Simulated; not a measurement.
# YbMn2Sb2, PBE: a self-consistent calculation at fixed positions

Program: an electronic-structure code (development build), plane waves with its own PAW datasets. The cell is a crystal's, with a point defect. It was generated, and needn't be a real material.

## Input

Lengths are in Å, energies in eV and positions fractional. Keys for the starting density, mixing and convergence are left out.

```yaml
crystal:
  lattice:
    - [4.519563, 0.002041, 0.001434]
    - [-2.258014, 3.910205, 0.001383]
    - [0.002359, 0.003989, 7.432108]
  atoms:
    - { symbol: Yb, position: [0.054164, 0.92195, 0.019955] }
    - { symbol: Mn, position: [0.400366, 0.752999, 0.585274] }
    - { symbol: Sb, position: [0.65804, 0.359576, 0.351387] }
    - { symbol: Sb, position: [0.337949, 0.683413, 0.214696] }
    - { symbol: Mn, position: [0.749299, 0.349957, 0.760881] }
kpoints:
  mp_grid: { grid: [5, 5, 3], shift: [0.5, 0.0, 0.0] }
magnetization:
  spin_polarized: false
scf:
  occupations: { method: fermi_dirac }
  lower_state_search: "off"
hamiltonian:
  pseudopotentials: { kind: paw }
  xc: pbe
basis:
  ecutwfc: 420
```

## Result

- Free energy: -34554.4720 eV per cell, -6910.8944 eV per atom (its zero depends on the PAW datasets)
- Energy extrapolated to zero smearing: -34554.2498 eV per cell
- Valence electrons: 84
- k-points at the start of the run: 38
- Spin: not polarised

Electrons near each atom are the smooth valence density's integral over a sphere (radii in Å: Yb 1.40, Mn 1.40, Sb 1.40). The spheres may overlap, only waves up to 11 Å⁻¹ are summed, and the values aren't ionic charges.

| Atom | Electrons |
|---|---|
| Yb 1 | 22.17 |
| Mn 2 | 14.01 |
| Sb 3 | 13.15 |
| Sb 4 | 13.44 |
| Mn 5 | 13.97 |

Long-wave Fourier components of the smooth valence density, as the integral over the cell of the density times exp(-iG·r), in electrons:

| h k l | d, Å | Re | Im |
|---|---|---|---|
| 0 0 1 | 7.432 | 5.87 | -5.63 |
| 1 0 0 | 3.915 | -3.47 | -1.56 |
| 1 -1 0 | 3.912 | -13.4 | -12.7 |
| 0 1 0 | 3.911 | -1.35 | 12.7 |
| 0 0 2 | 3.716 | -0.58 | -7.87 |
| 1 0 1 | 3.465 | 16.3 | -3.63 |
| 0 1 1 | 3.463 | 24.7 | 5.13 |
| 1 0 -1 | 3.462 | 36.6 | -8.85 |
| 1 -1 1 | 3.462 | 18.2 | -19.9 |
| 1 -1 -1 | 3.462 | 16.7 | -7.66 |
| 0 1 -1 | 3.460 | 10.5 | 4.05 |
| 1 0 2 | 2.697 | -1.52 | -12.2 |
| 0 1 2 | 2.695 | 43.7 | 6.61 |
| 1 -1 2 | 2.694 | 34.5 | -4.20 |

This state isn't known to be the ground state. Spin polarisation was switched off, and a magnetic state may lie much lower.
